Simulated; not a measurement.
# CsI3Ge, PBE: a self-consistent calculation at fixed positions

Program: an electronic-structure code (development build), plane waves with its own PAW datasets. The cell is a known structure type with other elements put in, then strained and with its atoms displaced. It was generated, and needn't be a real material.

## Input

Lengths are in Å, energies in eV and positions fractional. Keys for the starting density, mixing and convergence are left out.

```yaml
crystal:
  lattice:
    - [6.272795, -0.098036, -0.013522]
    - [-0.098036, 6.346215, 0.03307]
    - [-0.013522, 0.03307, 6.169839]
  atoms:
    - { symbol: Cs, position: [0.948268, 0.981105, 0.047959] }
    - { symbol: I, position: [0.984985, 0.507598, 0.466205] }
    - { symbol: I, position: [0.573202, 0.025685, 0.438666] }
    - { symbol: I, position: [0.474956, 0.515899, 0.992719] }
    - { symbol: Ge, position: [0.516512, 0.551551, 0.535684] }
kpoints:
  mp_grid: { grid: [3, 3, 3], shift: [0.5, 0.5, 0.5] }
magnetization:
  spin_polarized: false
scf:
  occupations: { method: fermi_dirac }
  lower_state_search: "off"
hamiltonian:
  pseudopotentials: { kind: paw }
  xc: pbe
basis:
  ecutwfc: 420
```

## Result

- Free energy: -32508.2107 eV per cell, -6501.6421 eV per atom (its zero depends on the PAW datasets)
- Energy extrapolated to zero smearing: -32508.2106 eV per cell
- Valence electrons: 74
- k-points at the start of the run: 14
- Spin: not polarised

Electrons near each atom are the smooth valence density's integral over a sphere (radii in Å: Cs 1.40, I 1.40, Ge 1.40). The spheres may overlap, only waves up to 11 Å⁻¹ are summed, and the values aren't ionic charges.

| Atom | Electrons |
|---|---|
| Cs 1 | 6.69 |
| I 2 | 15.06 |
| I 3 | 15.07 |
| I 4 | 15.06 |
| Ge 5 | 12.34 |

Long-wave Fourier components of the smooth valence density, as its integral over the cell times exp(-iG·r), in electrons:

| h k l | d, Å | Re | Im |
|---|---|---|---|
| 0 1 0 | 6.344 | -20.2 | 4.58 |
| 1 0 0 | 6.271 | -19.3 | 9.12 |
| 0 0 1 | 6.170 | -19.2 | -7.25 |
| 1 -1 0 | 4.530 | 3.21 | 8.98 |
| 0 1 1 | 4.446 | 1.75 | -6.93 |
| 1 0 -1 | 4.407 | -2.04 | -5.32 |
| 0 1 -1 | 4.400 | 4.33 | 6.35 |
| 1 1 0 | 4.392 | 4.16 | 5.29 |
| 1 0 1 | 4.389 | 3.55 | -11.1 |
| 1 -1 -1 | 3.670 | 26.6 | -8.31 |
| 1 -1 1 | 3.634 | 27.5 | 8.23 |
| 1 1 1 | 3.585 | 29.8 | 8.37 |
| 1 1 -1 | 3.571 | 22.0 | -6.76 |
| 0 2 0 | 3.172 | 42.0 | -11.6 |

This state isn't known to be the ground state.
